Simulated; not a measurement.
# Fe2Cl4, PBE: a self-consistent calculation at fixed positions

Program: an electronic-structure code (development build), plane waves with its own PAW datasets. The cell is a known structure type with other elements put in, at an estimated volume. It was generated, and needn't be a real material.

## Input

Lengths are in Å, energies in eV and positions fractional. Keys for the starting density, mixing and convergence are left out.

```yaml
crystal:
  lattice:
    - [5.85876907, 0.0, 0.0]
    - [0.0, 5.85876907, 0.0]
    - [0.0, 0.0, 3.85127167]
  atoms:
    - { symbol: Fe, position: [0.0, 0.0, 0.0], spin: -0.7 }
    - { symbol: Fe, position: [0.5, 0.5, 0.5], spin: 0.7 }
    - { symbol: Cl, position: [0.304, 0.304, 0.0] }
    - { symbol: Cl, position: [0.696, 0.696, 0.0] }
    - { symbol: Cl, position: [0.804, 0.196, 0.5] }
    - { symbol: Cl, position: [0.196, 0.804, 0.5] }
kpoints:
  mp_grid: { grid: [3, 3, 5], shift: [0.5, 0.5, 0.0] }
magnetization:
  spin_polarized: true
scf:
  occupations: { method: fermi_dirac, width: 0.0121 }
  lower_state_search: "off"
hamiltonian:
  pseudopotentials: { kind: paw }
  xc: pbe
basis:
  ecutwfc: 420
```

## Result

- Free energy: -13282.9028 eV per cell, -2213.8171 eV per atom (its zero depends on the PAW datasets)
- Valence electrons: 60
- Spin: collinear
- Total spin moment of the cell: about 0.0 μB

Electrons near each atom are the smooth valence density's integral over a sphere (radii in Å: Fe 1.40, Cl 1.28). The spheres may overlap, only waves up to 11 Å⁻¹ are summed, and the values aren't ionic charges. The spin moments are the program's own, from other spheres that don't overlap.

| Atom | Electrons | Spin moment, μB |
|---|---|---|
| Fe 1 | 14.99 | -3.42 |
| Fe 2 | 14.99 | 3.42 |
| Cl 3 | 6.23 | 0.02 |
| Cl 4 | 6.23 | 0.02 |
| Cl 5 | 6.23 | -0.02 |
| Cl 6 | 6.23 | -0.02 |

Long-wave Fourier components of the smooth valence density, as the integral over the cell of the density times exp(-iG·r), in electrons:

| h k l | d, Å | Re | Im |
|---|---|---|---|
| 1 1 0 | 4.143 | 28.0 | 0.00 |
| 1 -1 0 | 4.143 | 28.0 | 0.00 |
| 0 1 1 | 3.218 | 18.2 | 0.00 |
| 0 1 -1 | 3.218 | 18.2 | 0.00 |
| 1 0 1 | 3.218 | 18.2 | 0.00 |
| 1 0 -1 | 3.218 | 18.2 | 0.00 |
| 0 2 0 | 2.929 | 11.9 | 0.00 |
| 2 0 0 | 2.929 | 11.9 | 0.00 |
| 1 1 1 | 2.821 | -11.3 | 0.00 |
| 1 1 -1 | 2.821 | -11.3 | 0.00 |
| 1 -1 1 | 2.821 | 11.3 | 0.00 |
| 1 -1 -1 | 2.821 | 11.3 | 0.00 |
| 1 2 0 | 2.620 | 6.80 | 0.00 |
| 1 -2 0 | 2.620 | -6.80 | 0.00 |

This state isn't known to be the ground state.
